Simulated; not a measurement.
# TbCo2Al5, a composed functional: a self-consistent calculation at fixed positions

Program: an electronic-structure code (development build), plane waves with its own PAW datasets. The cell is a known structure type with other elements put in, then strained and with its atoms displaced. It was generated, and needn't be a real material.

## Input

Lengths are in Å, energies in eV and positions fractional. Keys for the starting density, mixing and convergence are left out.

```yaml
crystal:
  lattice:
    - [-0.003488, 0.080076, 3.941752]
    - [3.520267, -4.694922, 1.871773]
    - [3.37646, 4.587046, -1.877902]
  atoms:
    - { symbol: Tb, position: [0.027396, 0.006672, 0.020288] }
    - { symbol: Co, position: [0.771958, 0.746742, 0.276694] }
    - { symbol: Co, position: [0.231809, 0.282297, 0.741768] }
    - { symbol: Al, position: [0.346283, 0.868445, 0.538885] }
    - { symbol: Al, position: [0.68389, 0.144882, 0.467765] }
    - { symbol: Al, position: [0.656896, 0.527006, 0.870378] }
    - { symbol: Al, position: [0.339719, 0.477132, 0.149701] }
    - { symbol: Al, position: [0.02197, 0.519447, 0.503818] }
kpoints:
  mp_grid: { grid: [5, 3, 4], shift: [0.5, 0.0, 0.5] }
magnetization:
  spin_polarized: false
scf:
  occupations: { method: cold, width: 0.0969 }
  lower_state_search: "off"
hamiltonian:
  pseudopotentials: { kind: paw }
  xc: { exchange: rpw86, correlation: vwn5 }
basis:
  ecutwfc: 420
```

## Result

- Free energy: -23253.2887 eV per cell, -2906.6611 eV per atom (its zero depends on the PAW datasets)
- Energy extrapolated to zero smearing: -23253.2868 eV per cell
- Valence electrons: 68
- k-points at the start of the run: 30
- Spin: not polarised

Electrons near each atom are the smooth valence density's integral over a sphere (radii in Å: Tb 1.40, Co 1.39, Al 1.40). The spheres may overlap, only waves up to 11 Å⁻¹ are summed, and the values aren't ionic charges.

| Atom | Electrons |
|---|---|
| Tb 1 | 16.86 |
| Co 2 | 17.30 |
| Co 3 | 17.22 |
| Al 4 | 2.45 |
| Al 5 | 2.46 |
| Al 6 | 2.49 |
| Al 7 | 2.50 |
| Al 8 | 2.64 |

Long-wave Fourier components of the smooth valence density, as its integral over the cell times exp(-iG·r), in electrons:

| h k l | d, Å | Re | Im |
|---|---|---|---|
| 0 1 0 | 5.634 | 9.34 | -0.18 |
| 0 0 1 | 5.468 | 9.24 | -1.88 |
| 0 1 -1 | 4.676 | -15.9 | 2.06 |
| 1 0 0 | 3.684 | 15.5 | -2.41 |
| 1 1 -1 | 3.579 | 14.7 | -1.43 |
| 0 1 1 | 3.447 | 37.7 | -6.18 |
| 1 0 -1 | 3.421 | -14.3 | -1.73 |
| 1 1 0 | 3.419 | -14.1 | 0.24 |
| 0 2 -1 | 2.875 | 19.6 | -0.44 |
| 1 -1 0 | 2.831 | 34.2 | 0.54 |
| 0 2 0 | 2.817 | -11.4 | 3.32 |
| 0 1 -2 | 2.808 | 18.9 | 2.61 |
| 1 0 1 | 2.787 | 33.5 | -4.85 |
| 1 2 -1 | 2.734 | 33.4 | -4.31 |

A later search on this cell and these settings reached a state 1.0 meV per atom lower, so the state above isn't the ground state.
